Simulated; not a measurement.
# Ba5Cd2Sb4O2, r2SCAN: a self-consistent calculation at fixed positions

Program: an electronic-structure code (development build), plane waves with its own PAW datasets. The cell is strained, with displaced atoms. It was generated, and needn't be a real material.

## Input

Lengths are in Å, energies in eV and positions fractional. Keys for the starting density, mixing and convergence are left out.

```yaml
crystal:
  lattice:
    - [0.002604, 4.956046, -0.025497]
    - [8.666039, -2.473467, 0.019273]
    - [-0.352414, 2.524488, -9.141566]
  atoms:
    - { symbol: Ba, position: [0.017557, 0.362378, 0.289619] }
    - { symbol: Ba, position: [0.98968, 0.643384, 0.690411] }
    - { symbol: Ba, position: [0.275567, 0.948087, 0.357358] }
    - { symbol: Ba, position: [0.733675, 0.066649, 0.635346] }
    - { symbol: Ba, position: [0.010154, 0.008618, 0.012485] }
    - { symbol: Cd, position: [0.240478, 0.411967, 0.878936] }
    - { symbol: Cd, position: [0.663024, 0.585606, 0.127505] }
    - { symbol: Sb, position: [0.372694, 0.722305, 0.972855] }
    - { symbol: Sb, position: [0.698725, 0.301799, 0.008542] }
    - { symbol: Sb, position: [0.401467, 0.352811, 0.579172] }
    - { symbol: Sb, position: [0.628069, 0.679626, 0.459438] }
    - { symbol: O, position: [0.128249, 0.96134, 0.700449] }
    - { symbol: O, position: [0.80951, 0.059704, 0.325903] }
kpoints:
  mp_grid: { grid: [4, 2, 2], shift: [0.5, 0.0, 0.0] }
magnetization:
  spin_polarized: false
scf:
  occupations: { method: methfessel_paxton, width: 0.19 }
  lower_state_search: "off"
hamiltonian:
  pseudopotentials: { kind: paw }
  xc: r2scan
basis:
  ecutwfc: 500
```

## Result

- Free energy: -73505.5641 eV per cell, -5654.2742 eV per atom (its zero depends on the PAW datasets)
- Energy extrapolated to zero smearing: -73505.5641 eV per cell
- Valence electrons: 162
- k-points at the start of the run: 8
- Spin: not polarised

Electrons near each atom are the smooth valence density's integral over a sphere (radii in Å: Ba 1.40, Cd 1.40, Sb 1.40, O 0.95). The spheres may overlap, only waves up to 11 Å⁻¹ are summed, and the values aren't ionic charges.

| Atom | Electrons |
|---|---|
| Ba 1 | 7.37 |
| Ba 2 | 7.40 |
| Ba 3 | 7.37 |
| Ba 4 | 7.37 |
| Ba 5 | 7.36 |
| Cd 6 | 18.86 |
| Cd 7 | 18.74 |
| Sb 8 | 13.20 |
| Sb 9 | 13.30 |
| Sb 10 | 13.17 |
| Sb 11 | 13.17 |
| O 12 | 5.55 |
| O 13 | 5.59 |

Long-wave Fourier components of the smooth valence density, as its integral over the cell times exp(-iG·r), in electrons:

| h k l | d, Å | Re | Im |
|---|---|---|---|
| 0 0 1 | 9.128 | 16.6 | 3.43 |
| 0 1 0 | 8.661 | -28.8 | 0.06 |
| 0 1 -1 | 6.410 | -27.0 | -0.48 |
| 0 1 1 | 6.162 | -10.5 | -4.37 |
| 1 -1 1 | 4.632 | -14.2 | 5.34 |
| 1 0 0 | 4.613 | -15.1 | 2.64 |
| 1 0 1 | 4.611 | 27.7 | 1.44 |
| 1 -1 0 | 4.585 | 24.6 | 10.1 |
| 0 0 2 | 4.564 | 26.1 | -2.46 |
| 0 2 0 | 4.330 | 5.07 | 2.91 |
| 0 1 -2 | 4.105 | -14.1 | -0.80 |
| 0 2 -1 | 3.974 | 15.1 | 5.66 |
| 0 1 2 | 3.974 | -8.87 | 7.23 |
| 0 2 1 | 3.854 | -18.1 | 2.23 |

This state isn't known to be the ground state.
